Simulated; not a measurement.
# PdTe2, r2SCAN: a self-consistent calculation at fixed positions

Program: an electronic-structure code (development build), plane waves with its own PAW datasets. The cell matches entry 1539191 of the Crystallography Open Database, at 0.964 times its volume per atom.

## Input

Lengths are in Å, energies in eV and positions fractional. Keys for the starting density, mixing and convergence are left out.

```yaml
crystal:
  lattice:
    - [3.97927477, 0.0, 0.0]
    - [-1.98963738, 3.44615271, 0.0]
    - [0.0, 0.0, 5.05608944]
  atoms:
    - { symbol: Pd, position: [0.0, 0.0, 0.0] }
    - { symbol: Te, position: [0.3333, 0.6667, 0.25] }
    - { symbol: Te, position: [0.6667, 0.3333, 0.75] }
kpoints:
  mp_grid: { grid: [5, 5, 4], shift: [0.0, 0.0, 0.0] }
magnetization:
  spin_polarized: false
scf:
  occupations: { method: fermi_dirac }
  lower_state_search: "off"
hamiltonian:
  pseudopotentials: { kind: paw }
  xc: r2scan
basis:
  ecutwfc: 500
```

## Result

- Free energy: -20976.1808 eV per cell, -6992.0603 eV per atom (its zero depends on the PAW datasets)
- Energy extrapolated to zero smearing: -20976.1666 eV per cell
- Valence electrons: 50
- k-points at the start of the run: 33
- Spin: not polarised

Electrons near each atom are the smooth valence density's integral over a sphere (radii in Å: Pd 1.40, Te 1.40). The spheres may overlap, only waves up to 11 Å⁻¹ are summed, and the values aren't ionic charges.

| Atom | Electrons |
|---|---|
| Pd 1 | 17.64 |
| Te 2 | 14.17 |
| Te 3 | 14.17 |

Long-wave Fourier components of the smooth valence density, as its integral over the cell times exp(-iG·r), in electrons:

| h k l | d, Å | Re | Im |
|---|---|---|---|
| 0 0 1 | 5.056 | 15.2 | 0.00 |
| 1 -1 0 | 3.446 | 2.41 | 0.00 |
| 1 0 0 | 3.446 | 2.42 | 0.00 |
| 0 1 0 | 3.446 | 2.42 | 0.00 |
| 1 -1 1 | 2.848 | 26.6 | 0.00 |
| 1 -1 -1 | 2.848 | -4.33 | 0.00 |
| 0 1 1 | 2.848 | 26.6 | 0.00 |
| 0 1 -1 | 2.848 | -4.33 | 0.00 |
| 1 0 1 | 2.848 | -4.33 | 0.00 |
| 1 0 -1 | 2.848 | 26.6 | 0.00 |
| 0 0 2 | 2.528 | -5.91 | 0.00 |
| 1 -1 2 | 2.038 | 13.7 | 0.00 |
| 1 -1 -2 | 2.038 | 13.7 | 0.00 |
| 0 1 2 | 2.038 | 13.7 | 0.00 |

This state isn't known to be the ground state.
